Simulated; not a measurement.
# Te4TiRb, a composed functional: a self-consistent calculation at fixed positions

Program: an electronic-structure code (development build), plane waves with its own PAW datasets. The cell is a known structure type with other elements put in, at an estimated volume. It was generated, and needn't be a real material.

## Input

Lengths are in Å, energies in eV and positions fractional. Keys for the starting density, mixing and convergence are left out.

```yaml
crystal:
  lattice:
    - [6.903391, 0.0, 0.0]
    - [0.0, 4.15222, 0.0]
    - [0.0, 0.0, 7.016561]
  atoms:
    - { symbol: Te, position: [0.25, 0.0, 0.33] }
    - { symbol: Te, position: [0.75, 0.0, 0.67] }
    - { symbol: Ti, position: [0.0, 0.0, 0.0] }
    - { symbol: Te, position: [0.25, 0.5, 0.83] }
    - { symbol: Te, position: [0.75, 0.5, 0.17] }
    - { symbol: Rb, position: [0.0, 0.5, 0.5] }
kpoints:
  mp_grid: { grid: [3, 4, 3], shift: [0.0, 0.5, 0.0] }
magnetization:
  spin_polarized: false
scf:
  occupations: { method: methfessel_paxton, width: 0.2196 }
  lower_state_search: "off"
hamiltonian:
  pseudopotentials: { kind: paw }
  xc: { exchange: { pbe: 0.23, b88: 0.77 }, correlation: pbesol }
basis:
  ecutwfc: 420
```

## Result

- Free energy: -33815.7794 eV per cell, -5635.9632 eV per atom (its zero depends on the PAW datasets)
- Energy extrapolated to zero smearing: -33815.7800 eV per cell
- Valence electrons: 85
- k-points at the start of the run: 10
- Spin: not polarised

Electrons near each atom are the smooth valence density's integral over a sphere (radii in Å: Te 1.40, Ti 1.40, Rb 1.40). The spheres may overlap, only waves up to 11 Å⁻¹ are summed, and the values aren't ionic charges.

| Atom | Electrons |
|---|---|
| Te 1 | 14.06 |
| Te 2 | 14.06 |
| Ti 3 | 10.54 |
| Te 4 | 14.04 |
| Te 5 | 14.04 |
| Rb 6 | 7.78 |

Long-wave Fourier components of the smooth valence density, as its integral over the cell times exp(-iG·r), in electrons:

| h k l | d, Å | Re | Im |
|---|---|---|---|
| 0 0 1 | 7.017 | 3.10 | 0.00 |
| 1 0 0 | 6.903 | 18.1 | 0.00 |
| 1 0 1 | 4.921 | 3.05 | 0.00 |
| 1 0 -1 | 4.921 | 3.16 | 0.00 |
| 0 1 0 | 4.152 | 3.15 | 0.00 |
| 0 1 1 | 3.573 | -7.51 | 0.00 |
| 0 1 -1 | 3.573 | -7.51 | 0.00 |
| 1 1 0 | 3.558 | 3.10 | 0.00 |
| 1 -1 0 | 3.558 | 3.10 | 0.00 |
| 0 0 2 | 3.508 | -9.80 | 0.00 |
| 2 0 0 | 3.452 | -29.0 | 0.00 |
| 1 1 1 | 3.174 | -22.6 | 0.00 |
| 1 1 -1 | 3.174 | 46.4 | 0.00 |
| 1 -1 1 | 3.174 | -22.6 | 0.00 |

This state isn't known to be the ground state.
